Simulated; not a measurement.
# EuPd3B, PBE with spin-orbit coupling: a self-consistent calculation at fixed positions

Program: an electronic-structure code (development build), plane waves with its own PAW datasets. The cell matches entry 1511115 of the Crystallography Open Database, at 1.018 times its volume per atom.

## Input

Lengths are in Å, energies in eV and positions fractional. Keys for the starting density, mixing and convergence are left out.

```yaml
crystal:
  lattice:
    - [4.220912, 0.0, 0.0]
    - [0.0, 4.220912, 0.0]
    - [0.0, 0.0, 4.220912]
  atoms:
    - { symbol: Eu, position: [0.0, 0.0, 0.0], spin: 7, spin_axis: [0.0, 0.0, 1.0] }
    - { symbol: Pd, position: [0.0, 0.5, 0.5], spin: 1, spin_axis: [0.0, 0.0, 1.0] }
    - { symbol: Pd, position: [0.5, 0.0, 0.5], spin: 1, spin_axis: [0.0, 0.0, 1.0] }
    - { symbol: Pd, position: [0.5, 0.5, 0.0], spin: 1, spin_axis: [0.0, 0.0, 1.0] }
    - { symbol: B, position: [0.5, 0.5, 0.5] }
kpoints:
  mp_grid: { grid: [4, 4, 4], shift: [0.5, 0.5, 0.5] }
magnetization:
  noncollinear: true
  spin_orbit: true
scf:
  occupations: { method: fermi_dirac, width: 0.0162 }
hamiltonian:
  pseudopotentials: { kind: paw_fr }
  xc: pbe
basis:
  ecutwfc: 420
```

## Result

- Free energy: -29858.7056 eV per cell, -5971.7411 eV per atom (its zero depends on the PAW datasets)
- Energy extrapolated to zero smearing: -29858.7029 eV per cell
- Valence electrons: 74
- k-points at the start of the run: 6
- Spin: spinor wavefunctions
- Total spin moment of the cell: about (0.0, 0.0, 6.7) μB

Electrons near each atom are the smooth valence density's integral over a sphere (radii in Å: Eu 1.40, Pd 1.40, B 1.15). The spheres may overlap, only waves up to 11 Å⁻¹ are summed, and the values aren't ionic charges. The spin moments are the program's own, under a smooth weight round each atom that overlaps its neighbours', so an atom can show some of a neighbour's spin and they needn't add up to the total.

| Atom | Electrons | Spin moment (x, y, z), μB |
|---|---|---|
| Eu 1 | 14.95 | 0.00, 0.00, 6.23 |
| Pd 2 | 17.57 | 0.00, 0.00, 0.01 |
| Pd 3 | 17.57 | 0.00, 0.00, 0.01 |
| Pd 4 | 17.57 | 0.00, 0.00, 0.01 |
| B 5 | 3.26 | 0.00, 0.00, 0.01 |

Long-wave Fourier components of the smooth valence density, as its integral over the cell times exp(-iG·r), in electrons:

| h k l | d, Å | Re | Im |
|---|---|---|---|
| 0 0 1 | 4.221 | -3.92 | 0.00 |
| 0 1 0 | 4.221 | -3.92 | 0.00 |
| 1 0 0 | 4.221 | -3.92 | 0.00 |
| 0 1 1 | 2.985 | -0.63 | 0.00 |
| 0 1 -1 | 2.985 | -0.63 | 0.00 |
| 1 0 1 | 2.985 | -0.63 | 0.00 |
| 1 0 -1 | 2.985 | -0.63 | 0.00 |
| 1 1 0 | 2.985 | -0.62 | 0.00 |
| 1 -1 0 | 2.985 | -0.62 | 0.00 |
| 1 1 1 | 2.437 | 35.6 | 0.00 |
| 1 1 -1 | 2.437 | 35.6 | 0.00 |
| 1 -1 1 | 2.437 | 35.6 | 0.00 |
| 1 -1 -1 | 2.437 | 35.6 | 0.00 |
| 0 0 2 | 2.111 | 31.0 | 0.00 |

This state isn't known to be the ground state.
